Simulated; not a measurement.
# F6KCs2Sn, PBE: a self-consistent calculation at fixed positions

Program: an electronic-structure code (development build), plane waves with its own PAW datasets. The cell is a known structure type with other elements put in, then strained and with its atoms displaced. It was generated, and needn't be a real material.

## Input

Lengths are in Å, energies in eV and positions fractional. Keys for the starting density, mixing and convergence are left out.

```yaml
crystal:
  lattice:
    - [-0.012472, 4.699751, 4.698663]
    - [4.727092, 0.008302, 4.677889]
    - [4.722391, 4.674276, 0.013003]
  atoms:
    - { symbol: F, position: [0.752736, 0.251958, 0.210434] }
    - { symbol: F, position: [0.263416, 0.787804, 0.204272] }
    - { symbol: F, position: [0.234395, 0.731967, 0.781162] }
    - { symbol: F, position: [0.762133, 0.220754, 0.778384] }
    - { symbol: F, position: [0.251391, 0.247919, 0.738821] }
    - { symbol: F, position: [0.761634, 0.738142, 0.26756] }
    - { symbol: K, position: [0.449207, 0.499564, 0.536086] }
    - { symbol: Cs, position: [0.274322, 0.252606, 0.227237] }
    - { symbol: Cs, position: [0.724807, 0.746623, 0.75227] }
    - { symbol: Sn, position: [0.969547, 0.994192, 0.015691] }
kpoints:
  mp_grid: { grid: [4, 4, 4], shift: [0.0, 0.0, 0.5] }
magnetization:
  spin_polarized: false
scf:
  occupations: { method: gaussian, width: 0.2999 }
  lower_state_search: "off"
hamiltonian:
  pseudopotentials: { kind: paw }
  xc: pbe
basis:
  ecutwfc: 420
```

## Result

- Free energy: -23762.2379 eV per cell, -2376.2238 eV per atom (its zero depends on the PAW datasets)
- Energy extrapolated to zero smearing: -23762.1585 eV per cell
- Valence electrons: 83
- k-points at the start of the run: 32
- Spin: not polarised

Electrons near each atom are the smooth valence density's integral over a sphere (radii in Å: F 0.96, K 1.40, Cs 1.40, Sn 1.40). The spheres may overlap, only waves up to 11 Å⁻¹ are summed, and the values aren't ionic charges.

| Atom | Electrons |
|---|---|
| F 1 | 6.67 |
| F 2 | 6.65 |
| F 3 | 6.67 |
| F 4 | 6.68 |
| F 5 | 6.68 |
| F 6 | 6.66 |
| K 7 | 8.08 |
| Cs 8 | 6.69 |
| Cs 9 | 6.69 |
| Sn 10 | 12.07 |

Long-wave Fourier components of the smooth valence density, as its integral over the cell times exp(-iG·r), in electrons:

| h k l | d, Å | Re | Im |
|---|---|---|---|
| 1 0 0 | 5.448 | 3.35 | -0.26 |
| 1 1 1 | 5.429 | 7.87 | 0.90 |
| 0 1 0 | 5.416 | 5.25 | 0.28 |
| 0 0 1 | 5.409 | 9.85 | 0.89 |
| 0 1 1 | 4.731 | 19.4 | -3.21 |
| 1 0 1 | 4.683 | 19.4 | 1.24 |
| 1 1 0 | 4.682 | 18.3 | 4.23 |
| 1 -1 0 | 3.334 | 9.68 | 2.78 |
| 1 0 -1 | 3.330 | 8.56 | 3.46 |
| 1 2 1 | 3.325 | 9.58 | -0.68 |
| 2 1 1 | 3.323 | 8.77 | 9.49 |
| 1 1 2 | 3.322 | 10.7 | -1.52 |
| 0 1 -1 | 3.299 | 10.3 | 2.37 |
| 1 -1 -1 | 2.853 | 1.57 | -0.54 |

This state isn't known to be the ground state.
